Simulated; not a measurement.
# F12Sn2Cu2, PBE: a self-consistent calculation at fixed positions

Program: an electronic-structure code (development build), plane waves with its own PAW datasets. The cell is a slab in vacuum. It was generated, and needn't be a real material.

## Input

Lengths are in Å, energies in eV and positions fractional. Keys for the starting density, mixing and convergence are left out.

```yaml
crystal:
  lattice:
    - [4.97145, 0.0, 0.0]
    - [2.33543, 4.821399, 0.0]
    - [0.0, 0.0, 23.89434142]
  atoms:
    - { symbol: F, position: [0.130997, 0.590309, 0.41691607] }
    - { symbol: F, position: [0.678184, 0.363811, 0.60276225] }
    - { symbol: F, position: [0.593785, 0.219018, 0.32892775] }
    - { symbol: F, position: [0.137628, 0.981693, 0.51382095] }
    - { symbol: F, position: [0.741017, 0.498256, 0.48283735] }
    - { symbol: F, position: [0.28734, 0.270143, 0.67107225] }
    - { symbol: F, position: [0.560078, 0.067814, 0.44415925] }
    - { symbol: F, position: [0.103236, 0.834801, 0.63255328] }
    - { symbol: Sn, position: [0.134612, 0.306297, 0.46083558] }
    - { symbol: Sn, position: [0.700338, 0.049035, 0.65021656] }
    - { symbol: Cu, position: [0.855847, 0.926525, 0.37246732] }
    - { symbol: Cu, position: [0.41396, 0.668321, 0.55622516] }
    - { symbol: F, position: [0.038075, 0.132625, 0.39718232] }
    - { symbol: F, position: [0.595403, 0.891266, 0.58376068] }
    - { symbol: F, position: [0.653549, 0.696605, 0.34543422] }
    - { symbol: F, position: [0.23482, 0.446213, 0.533687] }
kpoints:
  mp_grid: { grid: [4, 4, 1], shift: [0.5, 0.0, 0.0] }
magnetization:
  spin_polarized: false
scf:
  occupations: { method: fermi_dirac }
hamiltonian:
  pseudopotentials: { kind: paw }
  xc: pbe
basis:
  ecutwfc: 420
efield:
  axis: 3
  dipole_correction: true
```

## Result

- Free energy: -34993.3981 eV per cell, -2187.0874 eV per atom (its zero depends on the PAW datasets)
- Energy extrapolated to zero smearing: -34993.2689 eV per cell
- Valence electrons: 150
- k-points at the start of the run: 8
- Spin: not polarised

Electrons near each atom are the smooth valence density's integral over a sphere (radii in Å: F 0.96, Sn 1.40, Cu 1.40). The spheres may overlap, only waves up to 11 Å⁻¹ are summed, and the values aren't ionic charges.

| Atom | Electrons |
|---|---|
| F 1 | 6.79 |
| F 2 | 6.73 |
| F 3 | 6.53 |
| F 4 | 6.70 |
| F 5 | 6.77 |
| F 6 | 6.68 |
| F 7 | 6.72 |
| F 8 | 6.73 |
| Sn 9 | 13.15 |
| Sn 10 | 12.76 |
| Cu 11 | 18.89 |
| Cu 12 | 18.99 |
| F 13 | 6.78 |
| F 14 | 6.75 |
| F 15 | 6.51 |
| F 16 | 6.75 |

Long-wave Fourier components of the smooth valence density, as its integral over the cell times exp(-iG·r), in electrons:

| h k l | d, Å | Re | Im |
|---|---|---|---|
| 0 0 1 | 23.894 | -118 | -0.94 |
| 0 0 2 | 11.947 | 46.1 | 1.51 |
| 0 0 3 | 7.965 | 15.8 | -0.53 |
| 0 0 4 | 5.974 | -34.2 | -2.92 |
| 0 1 0 | 4.821 | 14.1 | 1.34 |
| 0 0 5 | 4.779 | 15.4 | 7.70 |
| 0 1 1 | 4.726 | -4.77 | -7.28 |
| 0 1 -1 | 4.726 | -6.19 | 0.78 |
| 1 0 0 | 4.474 | -4.78 | 5.86 |
| 0 1 2 | 4.471 | -9.01 | 13.4 |
| 0 1 -2 | 4.471 | -18.5 | -3.16 |
| 1 0 1 | 4.398 | 15.5 | -12.0 |
| 1 0 -1 | 4.398 | -10.3 | 15.2 |
| 1 1 0 | 4.362 | 6.19 | 17.8 |

This state isn't known to be the ground state.
